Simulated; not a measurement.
# Cs6Fe3F18Na3, PBE: a self-consistent calculation at fixed positions

Program: an electronic-structure code (development build), plane waves with its own PAW datasets. The cell is a slab in vacuum. It was generated, and needn't be a real material.

## Input

Lengths are in Å, energies in eV and positions fractional. Keys for the starting density, mixing and convergence are left out.

```yaml
crystal:
  lattice:
    - [5.865305, 0.0, 0.0]
    - [2.873144, 5.195437, 0.0]
    - [0.0, 0.0, 30.62009967]
  atoms:
    - { symbol: Cs, position: [0.516857, 0.554603, 0.39972512] }
    - { symbol: Cs, position: [0.853646, 0.896484, 0.55860379] }
    - { symbol: Cs, position: [0.189633, 0.244576, 0.72240456] }
    - { symbol: Cs, position: [0.858658, 0.887976, 0.31597865] }
    - { symbol: Cs, position: [0.219825, 0.222033, 0.4827742] }
    - { symbol: Cs, position: [0.520693, 0.574107, 0.64089174] }
    - { symbol: Fe, position: [0.194569, 0.198497, 0.35699201] }
    - { symbol: Fe, position: [0.550618, 0.535997, 0.52112554] }
    - { symbol: Fe, position: [0.863393, 0.903183, 0.68448394] }
    - { symbol: F, position: [0.042556, 0.540158, 0.40206294] }
    - { symbol: F, position: [0.391755, 0.834853, 0.55334116] }
    - { symbol: F, position: [0.72028, 0.209788, 0.71717381] }
    - { symbol: F, position: [0.532112, 0.040287, 0.39155323] }
    - { symbol: F, position: [0.812084, 0.421551, 0.55736219] }
    - { symbol: F, position: [0.184211, 0.739422, 0.71775613] }
    - { symbol: F, position: [0.352859, 0.912414, 0.32248444] }
    - { symbol: F, position: [0.683336, 0.257956, 0.48562204] }
    - { symbol: F, position: [0.008517, 0.612883, 0.64474172] }
    - { symbol: F, position: [0.899875, 0.371456, 0.32257851] }
    - { symbol: F, position: [0.216441, 0.707197, 0.48617637] }
    - { symbol: F, position: [0.56438, 0.043274, 0.64722415] }
    - { symbol: F, position: [0.361001, 0.372014, 0.31978432] }
    - { symbol: F, position: [0.677804, 0.702642, 0.48289937] }
    - { symbol: F, position: [0.001493, 0.062164, 0.64781813] }
    - { symbol: F, position: [0.059758, 0.051983, 0.39521663] }
    - { symbol: F, position: [0.380207, 0.410266, 0.55258003] }
    - { symbol: F, position: [0.714537, 0.745346, 0.71956839] }
    - { symbol: Na, position: [0.532125, 0.554531, 0.27759544] }
    - { symbol: Na, position: [0.88776, 0.884204, 0.44072993] }
    - { symbol: Na, position: [0.197072, 0.262887, 0.60061152] }
kpoints:
  mp_grid: { grid: [4, 4, 1], shift: [0.0, 0.5, 0.0] }
magnetization:
  spin_polarized: false
scf:
  occupations: { method: fermi_dirac }
  lower_state_search: "off"
hamiltonian:
  pseudopotentials: { kind: paw }
  xc: pbe
efield:
  axis: 3
  dipole_correction: true
  amplitude: -0.272
basis:
  ecutwfc: 420
```

## Result

- Free energy: -66496.1949 eV per cell, -2216.5398 eV per atom (its zero depends on the PAW datasets)
- Energy extrapolated to zero smearing: -66495.7872 eV per cell
- Valence electrons: 255
- k-points at the start of the run: 8
- Spin: not polarised

Electrons near each atom are the smooth valence density's integral over a sphere (radii in Å: Cs 1.40, Fe 1.40, F 0.96, Na 1.40). The spheres may overlap, only waves up to 11 Å⁻¹ are summed, and the values aren't ionic charges.

| Atom | Electrons |
|---|---|
| Cs 1 | 6.75 |
| Cs 2 | 6.75 |
| Cs 3 | 6.72 |
| Cs 4 | 6.71 |
| Cs 5 | 6.75 |
| Cs 6 | 6.75 |
| Fe 7 | 16.37 |
| Fe 8 | 17.48 |
| Fe 9 | 16.56 |
| F 10 | 6.68 |
| F 11 | 6.73 |
| F 12 | 6.67 |
| F 13 | 6.69 |
| F 14 | 6.77 |
| F 15 | 6.65 |
| F 16 | 6.74 |
| F 17 | 6.75 |
| F 18 | 6.71 |
| F 19 | 6.73 |
| F 20 | 6.70 |
| F 21 | 6.71 |
| F 22 | 6.69 |
| F 23 | 6.71 |
| F 24 | 6.71 |
| F 25 | 6.73 |
| F 26 | 6.77 |
| F 27 | 6.66 |
| Na 28 | 8.25 |
| Na 29 | 8.49 |
| Na 30 | 8.32 |

Long-wave Fourier components of the smooth valence density, as the integral over the cell of the density times exp(-iG·r), in electrons:

| h k l | d, Å | Re | Im |
|---|---|---|---|
| 0 0 1 | 30.620 | -168 | 12.8 |
| 0 0 2 | 15.310 | 8.03 | -1.30 |
| 0 0 3 | 10.207 | 56.0 | -14.1 |
| 0 0 4 | 7.655 | -4.21 | 2.44 |
| 0 0 5 | 6.124 | -48.8 | 23.9 |
| 0 1 0 | 5.195 | -1.18 | 1.98 |
| 1 0 0 | 5.133 | -1.01 | 2.96 |
| 0 1 1 | 5.122 | -8.06 | 9.51 |
| 0 1 -1 | 5.122 | 21.5 | -11.1 |
| 0 0 6 | 5.103 | 34.0 | -29.3 |
| 1 1 0 | 5.083 | 4.90 | 1.17 |
| 1 0 1 | 5.062 | -14.8 | 10.9 |
| 1 0 -1 | 5.062 | 25.4 | -11.7 |
| 1 1 1 | 5.014 | -28.2 | 7.73 |

This state isn't known to be the ground state. Spin polarisation was switched off, and a magnetic state may lie much lower.
